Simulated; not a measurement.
# Cr2O2Cl2, r2SCAN: a self-consistent calculation at fixed positions

Program: an electronic-structure code (development build), plane waves with its own PAW datasets. The cell is a known structure type with other elements put in, at an estimated volume. It was generated, and needn't be a real material.

## Input

Lengths are in Å, energies in eV and positions fractional. Keys for the starting density, mixing and convergence are left out.

```yaml
crystal:
  lattice:
    - [3.705161, 0.0, 0.0]
    - [0.0, 3.099943, 0.0]
    - [0.0, 0.0, 8.018417]
  atoms:
    - { symbol: Cr, position: [0.25, 0.25, 0.102] }
    - { symbol: Cr, position: [0.75, 0.75, 0.898] }
    - { symbol: O, position: [0.25, 0.75, 0.965] }
    - { symbol: O, position: [0.75, 0.25, 0.035] }
    - { symbol: Cl, position: [0.25, 0.75, 0.32] }
    - { symbol: Cl, position: [0.75, 0.25, 0.68] }
kpoints:
  mp_grid: { grid: [5, 6, 3], shift: [0.0, 0.5, 0.5] }
magnetization:
  spin_polarized: false
scf:
  occupations: { method: fermi_dirac }
  lower_state_search: "off"
hamiltonian:
  pseudopotentials: { kind: paw }
  xc: r2scan
basis:
  ecutwfc: 500
```

## Result

- Free energy: -10071.5934 eV per cell, -1678.5989 eV per atom (its zero depends on the PAW datasets)
- Energy extrapolated to zero smearing: -10071.3957 eV per cell
- Valence electrons: 54
- k-points at the start of the run: 18
- Spin: not polarised

Electrons near each atom are the smooth valence density's integral over a sphere (radii in Å: Cr 1.40, O 0.95, Cl 1.28). The spheres may overlap, only waves up to 11 Å⁻¹ are summed, and the values aren't ionic charges.

| Atom | Electrons |
|---|---|
| Cr 1 | 14.36 |
| Cr 2 | 14.36 |
| O 3 | 5.88 |
| O 4 | 5.88 |
| Cl 5 | 6.28 |
| Cl 6 | 6.28 |

Long-wave Fourier components of the smooth valence density, as its integral over the cell times exp(-iG·r), in electrons:

| h k l | d, Å | Re | Im |
|---|---|---|---|
| 0 0 1 | 8.018 | 26.6 | 0.00 |
| 0 0 2 | 4.009 | 9.28 | 0.00 |
| 1 0 1 | 3.363 | -17.1 | 0.00 |
| 1 0 -1 | 3.363 | 17.1 | 0.00 |
| 0 1 1 | 2.891 | -6.70 | 0.00 |
| 0 1 -1 | 2.891 | 6.70 | 0.00 |
| 1 0 2 | 2.721 | -8.66 | 0.00 |
| 1 0 -2 | 2.721 | 8.66 | 0.00 |
| 0 0 3 | 2.673 | 6.25 | 0.00 |
| 0 1 2 | 2.452 | -22.4 | 0.00 |
| 0 1 -2 | 2.452 | 22.4 | 0.00 |
| 1 1 0 | 2.378 | -3.66 | 0.00 |
| 1 -1 0 | 2.378 | 3.66 | 0.00 |
| 1 1 1 | 2.280 | -6.85 | 0.00 |

This state isn't known to be the ground state.
